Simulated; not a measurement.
# Cl11Hf2VNa, r2SCAN +U: a self-consistent calculation at fixed positions

Program: an electronic-structure code (development build), plane waves with its own PAW datasets. The cell is a slab in vacuum. It was generated, and needn't be a real material.

## Input

Lengths are in Å, energies in eV and positions fractional. Keys for the starting density, mixing and convergence are left out.

```yaml
crystal:
  lattice:
    - [10.081282, 0.0, 0.0]
    - [2.731136, -6.598153, 0.0]
    - [0.0, 0.0, 22.76635386]
  atoms:
    - { symbol: Cl, position: [0.068822, 0.480635, 0.5927121] }
    - { symbol: Cl, position: [0.193877, 0.835584, 0.4413093] }
    - { symbol: Hf, position: [0.769094, 0.564631, 0.37649211] }
    - { symbol: Hf, position: [0.238031, 0.525886, 0.37335799] }
    - { symbol: V, position: [0.614634, 0.138485, 0.51704728] }
    - { symbol: Cl, position: [0.521239, 0.490906, 0.38791435] }
    - { symbol: Cl, position: [0.842552, 0.001901, 0.58962038] }
    - { symbol: Cl, position: [0.405464, 0.998729, 0.57502493] }
    - { symbol: Cl, position: [0.428714, 0.281872, 0.464898] }
    - { symbol: Cl, position: [0.758276, 0.355788, 0.45583988] }
    - { symbol: Cl, position: [0.145727, 0.903402, 0.62664202] }
    - { symbol: Cl, position: [0.036, 0.402768, 0.42791129] }
    - { symbol: Na, position: [0.111543, 0.153262, 0.51406533] }
    - { symbol: Cl, position: [0.554018, 0.450609, 0.60721025] }
    - { symbol: Cl, position: [0.722653, 0.803378, 0.45637374] }
kpoints:
  mp_grid: { grid: [2, 3, 1], shift: [0.5, 0.0, 0.0] }
magnetization:
  spin_polarized: false
scf:
  occupations: { method: fermi_dirac }
  lower_state_search: "off"
hamiltonian:
  pseudopotentials: { kind: paw }
  xc: r2scan
  hubbard:
    projectors: all-electron-ortho-atomic
    sites: [{ species: V, l: d, u_eff: 6.12 }]
efield:
  axis: 3
  dipole_correction: true
basis:
  ecutwfc: 500
```

## Result

- Free energy: -47791.5288 eV per cell, -3186.1019 eV per atom (its zero depends on the PAW datasets)
- Energy extrapolated to zero smearing: -47791.1783 eV per cell
- Valence electrons: 151
- k-points at the start of the run: 3
- Spin: not polarised

Electrons near each atom are the smooth valence density's integral over a sphere (radii in Å: Cl 1.28, Hf 1.40, V 1.40, Na 1.40). The spheres may overlap, only waves up to 11 Å⁻¹ are summed, and the values aren't ionic charges.

| Atom | Electrons |
|---|---|
| Cl 1 | 5.97 |
| Cl 2 | 6.16 |
| Hf 3 | 23.71 |
| Hf 4 | 23.45 |
| V 5 | 11.64 |
| Cl 6 | 6.22 |
| Cl 7 | 6.02 |
| Cl 8 | 6.03 |
| Cl 9 | 6.35 |
| Cl 10 | 6.29 |
| Cl 11 | 5.90 |
| Cl 12 | 6.19 |
| Na 13 | 8.21 |
| Cl 14 | 5.97 |
| Cl 15 | 6.24 |

Eigenvalues of the Hubbard occupation matrices (for one spin):

- V 5 3d: 0.05 0.06 0.06 0.48 0.99

Long-wave Fourier components of the smooth valence density, as its integral over the cell times exp(-iG·r), in electrons:

| h k l | d, Å | Re | Im |
|---|---|---|---|
| 0 0 1 | 22.766 | -124 | -29.2 |
| 0 0 2 | 11.383 | 58.9 | 40.7 |
| 1 0 0 | 9.315 | -0.34 | 1.64 |
| 1 0 1 | 8.621 | 3.96 | -3.11 |
| 1 0 -1 | 8.621 | -0.72 | -2.97 |
| 0 0 3 | 7.589 | 8.36 | -29.1 |
| 1 0 2 | 7.209 | -8.26 | 6.47 |
| 1 0 -2 | 7.209 | -0.72 | 5.31 |
| 1 1 0 | 6.734 | -2.13 | 6.85 |
| 0 1 0 | 6.598 | -38.1 | -4.99 |
| 1 1 1 | 6.458 | 2.80 | 2.11 |
| 1 1 -1 | 6.458 | 2.60 | -13.5 |
| 0 1 1 | 6.337 | 32.7 | 49.4 |
| 0 1 -1 | 6.337 | 14.9 | -31.5 |

This state isn't known to be the ground state.
